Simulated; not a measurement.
# Co4Ga4Cl4, r2SCAN: a self-consistent calculation at fixed positions

Program: an electronic-structure code (development build), plane waves with its own PAW datasets. The cell is a known structure type with other elements put in, then strained and with its atoms displaced. It was generated, and needn't be a real material.

## Input

Lengths are in Å, energies in eV and positions fractional. Keys for the starting density, mixing and convergence are left out.

```yaml
crystal:
  lattice:
    - [6.946465, 0.047072, 0.048752]
    - [0.029365, 4.60784, -0.002561]
    - [0.048801, -0.00411, 7.318996]
  atoms:
    - { symbol: Co, position: [0.802832, 0.327588, 0.630779] }
    - { symbol: Co, position: [0.699216, 0.760337, 0.12705] }
    - { symbol: Co, position: [0.263759, 0.247261, 0.867003] }
    - { symbol: Co, position: [0.181496, 0.805733, 0.435239] }
    - { symbol: Ga, position: [0.145247, 0.293782, 0.592676] }
    - { symbol: Ga, position: [0.324252, 0.789833, 0.108599] }
    - { symbol: Ga, position: [0.703742, 0.310716, 0.944871] }
    - { symbol: Ga, position: [0.811778, 0.735469, 0.45623] }
    - { symbol: Cl, position: [0.989282, 0.23201, 0.166828] }
    - { symbol: Cl, position: [0.459139, 0.826235, 0.681258] }
    - { symbol: Cl, position: [0.575794, 0.298154, 0.31332] }
    - { symbol: Cl, position: [0.9844, 0.852524, 0.819498] }
kpoints:
  mp_grid: { grid: [3, 4, 3], shift: [0.0, 0.0, 0.5] }
magnetization:
  spin_polarized: false
scf:
  occupations: { method: fermi_dirac }
  lower_state_search: "off"
hamiltonian:
  pseudopotentials: { kind: paw }
  xc: r2scan
basis:
  ecutwfc: 500
```

## Result

- Free energy: -40014.2306 eV per cell, -3334.5192 eV per atom (its zero depends on the PAW datasets)
- Energy extrapolated to zero smearing: -40013.9986 eV per cell
- Valence electrons: 148
- k-points at the start of the run: 19
- Spin: not polarised

Electrons near each atom are the smooth valence density's integral over a sphere (radii in Å: Co 1.39, Ga 1.40, Cl 1.28). The spheres may overlap, only waves up to 11 Å⁻¹ are summed, and the values aren't ionic charges.

| Atom | Electrons |
|---|---|
| Co 1 | 16.42 |
| Co 2 | 16.24 |
| Co 3 | 16.23 |
| Co 4 | 16.27 |
| Ga 5 | 12.14 |
| Ga 6 | 11.71 |
| Ga 7 | 11.86 |
| Ga 8 | 11.95 |
| Cl 9 | 6.17 |
| Cl 10 | 6.12 |
| Cl 11 | 6.15 |
| Cl 12 | 6.16 |

Long-wave Fourier components of the smooth valence density, as its integral over the cell times exp(-iG·r), in electrons:

| h k l | d, Å | Re | Im |
|---|---|---|---|
| 0 0 1 | 7.319 | -4.02 | 5.82 |
| 1 0 0 | 6.946 | 9.37 | 4.49 |
| 1 0 1 | 5.073 | -14.2 | 10.7 |
| 1 0 -1 | 5.004 | -27.5 | -5.44 |
| 0 1 0 | 4.607 | -1.47 | 0.24 |
| 0 1 -1 | 3.901 | -33.6 | -0.65 |
| 0 1 1 | 3.897 | 40.8 | -12.9 |
| 1 1 0 | 3.863 | -0.04 | -22.1 |
| 1 -1 0 | 3.816 | -0.26 | -8.79 |
| 0 0 2 | 3.659 | 17.7 | -11.8 |
| 2 0 0 | 3.473 | -52.2 | -7.75 |
| 1 1 1 | 3.426 | -1.52 | -6.77 |
| 1 1 -1 | 3.407 | -8.05 | 3.63 |
| 1 -1 1 | 3.396 | 10.6 | 7.23 |

This state isn't known to be the ground state.
